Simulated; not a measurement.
# Au3Ga3Mg3, PBE: a self-consistent calculation at fixed positions

Program: an electronic-structure code (development build), plane waves with its own PAW datasets. The cell is strained, with displaced atoms. It was generated, and needn't be a real material.

## Input

Lengths are in Å, energies in eV and positions fractional. Keys for the starting density, mixing and convergence are left out.

```yaml
crystal:
  lattice:
    - [7.124354, -0.000914, 0.017207]
    - [-3.562968, 6.171957, -0.004354]
    - [0.007879, 0.002247, 3.285158]
  atoms:
    - { symbol: Au, position: [0.994611, 0.995138, 0.066371] }
    - { symbol: Au, position: [0.305107, 0.652246, 0.469355] }
    - { symbol: Au, position: [0.684241, 0.314726, 0.432335] }
    - { symbol: Ga, position: [0.251001, 0.006009, 0.462905] }
    - { symbol: Ga, position: [0.707053, 0.706343, 0.537616] }
    - { symbol: Ga, position: [0.993389, 0.300523, 0.526435] }
    - { symbol: Mg, position: [0.601822, 0.979679, 0.034894] }
    - { symbol: Mg, position: [0.360187, 0.394591, 0.939574] }
    - { symbol: Mg, position: [0.975359, 0.592002, 0.962138] }
kpoints:
  mp_grid: { grid: [3, 3, 6], shift: [0.0, 0.0, 0.0] }
magnetization:
  spin_polarized: false
scf:
  occupations: { method: fermi_dirac }
  lower_state_search: "off"
hamiltonian:
  pseudopotentials: { kind: paw }
  xc: pbe
basis:
  ecutwfc: 420
```

## Result

- Free energy: -56569.7638 eV per cell, -6285.5293 eV per atom (its zero depends on the PAW datasets)
- Energy extrapolated to zero smearing: -56569.7202 eV per cell
- Valence electrons: 126
- k-points at the start of the run: 28
- Spin: not polarised

Electrons near each atom are the smooth valence density's integral over a sphere (radii in Å: Au 1.40, Ga 1.40, Mg 1.40). The spheres may overlap, only waves up to 11 Å⁻¹ are summed, and the values aren't ionic charges.

| Atom | Electrons |
|---|---|
| Au 1 | 18.27 |
| Au 2 | 18.17 |
| Au 3 | 18.18 |
| Ga 4 | 12.43 |
| Ga 5 | 12.21 |
| Ga 6 | 12.63 |
| Mg 7 | 9.21 |
| Mg 8 | 9.19 |
| Mg 9 | 9.33 |

Long-wave Fourier components of the smooth valence density, as its integral over the cell times exp(-iG·r), in electrons:

| h k l | d, Å | Re | Im |
|---|---|---|---|
| 0 1 0 | 6.171 | -0.37 | -0.95 |
| 1 -1 0 | 6.171 | -0.72 | 2.90 |
| 1 0 0 | 6.170 | 8.78 | 0.05 |
| 1 -2 0 | 3.563 | 19.8 | -13.9 |
| 1 1 0 | 3.562 | 14.6 | -5.57 |
| 2 -1 0 | 3.562 | 15.4 | -2.33 |
| 0 0 1 | 3.285 | -19.1 | -8.29 |
| 0 2 0 | 3.086 | 5.21 | 0.29 |
| 2 -2 0 | 3.086 | 7.65 | -2.96 |
| 2 0 0 | 3.085 | -5.87 | -1.86 |
| 1 0 1 | 2.905 | 9.92 | 1.56 |
| 1 -1 1 | 2.904 | 10.9 | 4.27 |
| 0 1 1 | 2.901 | 11.1 | -7.93 |
| 0 1 -1 | 2.898 | 15.4 | 11.2 |

This state isn't known to be the ground state.
